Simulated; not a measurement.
# Cs2Er2Zn2Te6, PBE: a self-consistent calculation at fixed positions

Program: an electronic-structure code (development build), plane waves with its own PAW datasets. The cell is strained, with displaced atoms. It was generated, and needn't be a real material.

## Input

Lengths are in Å, energies in eV and positions fractional. Keys for the starting density, mixing and convergence are left out.

```yaml
crystal:
  lattice:
    - [4.245091, 0.05731, 0.015101]
    - [2.01276, -8.284945, -0.02519]
    - [-0.039946, -0.045209, -11.662966]
  atoms:
    - { symbol: Cs, position: [0.811899, 0.527073, 0.78057] }
    - { symbol: Cs, position: [0.279422, 0.491761, 0.241614] }
    - { symbol: Er, position: [0.025615, 0.981963, 0.009117] }
    - { symbol: Er, position: [0.980515, 0.968235, 0.487746] }
    - { symbol: Zn, position: [0.532352, 0.028646, 0.749936] }
    - { symbol: Zn, position: [0.535847, 0.917791, 0.243446] }
    - { symbol: Te, position: [0.405664, 0.210961, 0.921806] }
    - { symbol: Te, position: [0.640844, 0.760164, 0.456767] }
    - { symbol: Te, position: [0.611945, 0.718964, 0.039791] }
    - { symbol: Te, position: [0.419039, 0.228884, 0.56161] }
    - { symbol: Te, position: [0.052864, 0.86996, 0.756628] }
    - { symbol: Te, position: [0.891845, 0.093266, 0.267335] }
kpoints:
  mp_grid: { grid: [4, 2, 2], shift: [0.5, 0.5, 0.0] }
magnetization:
  spin_polarized: false
scf:
  occupations: { method: fermi_dirac }
  lower_state_search: "off"
hamiltonian:
  pseudopotentials: { kind: paw }
  xc: pbe
basis:
  ecutwfc: 420
```

## Result

- Free energy: -84040.9941 eV per cell, -7003.4162 eV per atom (its zero depends on the PAW datasets)
- Energy extrapolated to zero smearing: -84040.3919 eV per cell
- Valence electrons: 182
- k-points at the start of the run: 8
- Spin: not polarised

Electrons near each atom are the smooth valence density's integral over a sphere (radii in Å: Cs 1.40, Er 1.40, Zn 1.40, Te 1.40). The spheres may overlap, only waves up to 11 Å⁻¹ are summed, and the values aren't ionic charges.

| Atom | Electrons |
|---|---|
| Cs 1 | 6.71 |
| Cs 2 | 6.69 |
| Er 3 | 19.98 |
| Er 4 | 20.19 |
| Zn 5 | 11.52 |
| Zn 6 | 11.29 |
| Te 7 | 14.25 |
| Te 8 | 14.31 |
| Te 9 | 14.18 |
| Te 10 | 14.10 |
| Te 11 | 14.34 |
| Te 12 | 14.32 |

Long-wave Fourier components of the smooth valence density, as its integral over the cell times exp(-iG·r), in electrons:

| h k l | d, Å | Re | Im |
|---|---|---|---|
| 0 0 1 | 11.662 | 0.86 | 2.29 |
| 0 1 0 | 8.311 | 72.5 | 13.7 |
| 0 1 1 | 6.793 | 3.17 | 0.37 |
| 0 1 -1 | 6.744 | -11.5 | 1.19 |
| 0 0 2 | 5.831 | 18.7 | 8.05 |
| 0 1 2 | 4.791 | 11.0 | 9.92 |
| 0 1 -2 | 4.756 | 8.30 | 0.86 |
| 0 2 0 | 4.156 | 15.1 | 3.51 |
| 1 0 0 | 4.138 | -0.35 | 11.3 |
| 1 1 0 | 4.086 | 4.15 | 12.9 |
| 0 2 1 | 3.924 | -1.24 | -15.6 |
| 1 0 -1 | 3.911 | -13.2 | -4.99 |
| 0 2 -1 | 3.905 | 8.37 | -1.83 |
| 1 0 1 | 3.890 | 10.6 | -8.79 |

This state isn't known to be the ground state.
